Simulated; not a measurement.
# Re2, r2SCAN +U: a self-consistent calculation at fixed positions

Program: an electronic-structure code (development build), plane waves with its own PAW datasets. The cell is strained, with displaced atoms. It was generated, and needn't be a real material.

## Input

Lengths are in Å, energies in eV and positions fractional. Keys for the starting density, mixing and convergence are left out.

```yaml
crystal:
  lattice:
    - [-3.998046, 1.970159, 1.926062]
    - [1.971242, 0.005613, 1.864886]
    - [1.993893, 1.976937, -0.017038]
  atoms:
    - { symbol: Re, position: [0.006563, 0.085199, 0.972727] }
    - { symbol: Re, position: [0.499937, 0.46598, 0.564196] }
kpoints:
  mp_grid: { grid: [4, 8, 7], shift: [0.5, 0.5, 0.5] }
magnetization:
  spin_polarized: false
scf:
  occupations: { method: fermi_dirac }
  lower_state_search: "off"
hamiltonian:
  pseudopotentials: { kind: paw }
  xc: r2scan
  hubbard: { projectors: atomic, sites: [{ species: Re, l: d, u_eff: 1.8 }] }
basis:
  ecutwfc: 500
```

## Result

- Free energy: -21757.8145 eV per cell, -10878.9073 eV per atom (its zero depends on the PAW datasets)
- Energy extrapolated to zero smearing: -21757.7835 eV per cell
- Valence electrons: 30
- k-points at the start of the run: 112
- Spin: not polarised

Electrons near each atom are the smooth valence density's integral over a sphere (radii in Å: Re 1.40). The spheres may overlap, only waves up to 11 Å⁻¹ are summed, and the values aren't ionic charges.

| Atom | Electrons |
|---|---|
| Re 1 | 13.98 |
| Re 2 | 13.98 |

Eigenvalues of the Hubbard occupation matrices (for one spin):

- Re 1 5d: 0.65 0.69 0.75 0.77 0.78
- Re 2 5d: 0.65 0.69 0.75 0.77 0.78

Long-wave Fourier components of the smooth valence density, as its integral over the cell times exp(-iG·r), in electrons:

| h k l | d, Å | Re | Im |
|---|---|---|---|
| 1 0 0 | 4.529 | -0.01 | -0.47 |
| 0 0 1 | 2.377 | 0.40 | 3.45 |
| 1 -1 -1 | 2.375 | -0.20 | 0.78 |
| 0 1 0 | 2.278 | -0.68 | -4.16 |
| 1 0 -1 | 2.265 | 10.7 | 1.03 |
| 2 0 0 | 2.264 | 11.2 | -0.46 |
| 0 1 1 | 2.238 | 10.6 | -3.01 |
| 1 -1 0 | 2.230 | 10.2 | 1.44 |
| 2 -1 -1 | 1.990 | 8.62 | 2.07 |
| 1 0 1 | 1.974 | 8.38 | -1.15 |
| 1 1 0 | 1.884 | 7.25 | -1.33 |
| 2 -1 0 | 1.804 | -0.28 | 2.29 |
| 2 0 -1 | 1.795 | 0.17 | -2.28 |
| 1 1 1 | 1.769 | -0.22 | -0.72 |

This state isn't known to be the ground state.
